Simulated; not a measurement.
# Sc4F4, PBE: a self-consistent calculation at fixed positions

Program: an electronic-structure code (development build), plane waves with its own PAW datasets. The cell is a known structure type with other elements put in, at an estimated volume. It was generated, and needn't be a real material.

## Input

Lengths are in Å, energies in eV and positions fractional. Keys for the starting density, mixing and convergence are left out.

```yaml
crystal:
  lattice:
    - [3.503355, 0.0, 0.0]
    - [-1.751677, 3.033997, 0.0]
    - [0.0, 0.0, 11.717739]
  atoms:
    - { symbol: Sc, position: [0.33333, 0.66667, 0.125] }
    - { symbol: Sc, position: [0.66666, 0.33333, 0.625] }
    - { symbol: Sc, position: [0.33333, 0.66667, 0.375] }
    - { symbol: Sc, position: [0.66667, 0.33334, 0.875] }
    - { symbol: F, position: [0.0, 0.0, 0.0] }
    - { symbol: F, position: [0.0, 0.0, 0.5] }
    - { symbol: F, position: [0.66667, 0.33333, 0.25] }
    - { symbol: F, position: [0.33334, 0.66667, 0.75] }
kpoints:
  mp_grid: { grid: [6, 6, 2], shift: [0.0, 0.0, 0.5] }
magnetization:
  spin_polarized: false
scf:
  occupations: { method: fermi_dirac }
  lower_state_search: "off"
hamiltonian:
  pseudopotentials: { kind: paw }
  xc: pbe
basis:
  ecutwfc: 420
```

## Result

- Free energy: -11779.5024 eV per cell, -1472.4378 eV per atom (its zero depends on the PAW datasets)
- Energy extrapolated to zero smearing: -11779.3571 eV per cell
- Valence electrons: 72
- k-points at the start of the run: 7
- Spin: not polarised

Electrons near each atom are the smooth valence density's integral over a sphere (radii in Å: Sc 1.40, F 0.96). The spheres may overlap, only waves up to 11 Å⁻¹ are summed, and the values aren't ionic charges.

| Atom | Electrons |
|---|---|
| Sc 1 | 9.48 |
| Sc 2 | 9.48 |
| Sc 3 | 9.48 |
| Sc 4 | 9.48 |
| F 5 | 6.67 |
| F 6 | 6.67 |
| F 7 | 6.67 |
| F 8 | 6.67 |

Long-wave Fourier components of the smooth valence density, as its integral over the cell times exp(-iG·r), in electrons:

| h k l | d, Å | Re | Im |
|---|---|---|---|
| 0 0 2 | 5.859 | 0.03 | 0.00 |
| 0 1 0 | 3.034 | -7.42 | 0.00 |
| 1 0 0 | 3.034 | -7.42 | 0.00 |
| 1 -1 0 | 3.034 | -7.42 | 0.00 |
| 0 1 1 | 2.937 | 6.02 | 0.00 |
| 0 1 -1 | 2.937 | -6.02 | 0.00 |
| 1 0 1 | 2.937 | -6.02 | 0.00 |
| 1 0 -1 | 2.937 | 6.02 | 0.00 |
| 1 -1 1 | 2.937 | 6.02 | 0.00 |
| 1 -1 -1 | 2.937 | -6.02 | 0.00 |
| 0 0 4 | 2.929 | -3.28 | 0.00 |
| 0 1 2 | 2.694 | 15.2 | 0.00 |
| 0 1 -2 | 2.694 | 15.2 | 0.00 |
| 1 0 2 | 2.694 | 15.2 | 0.00 |

This state isn't known to be the ground state.
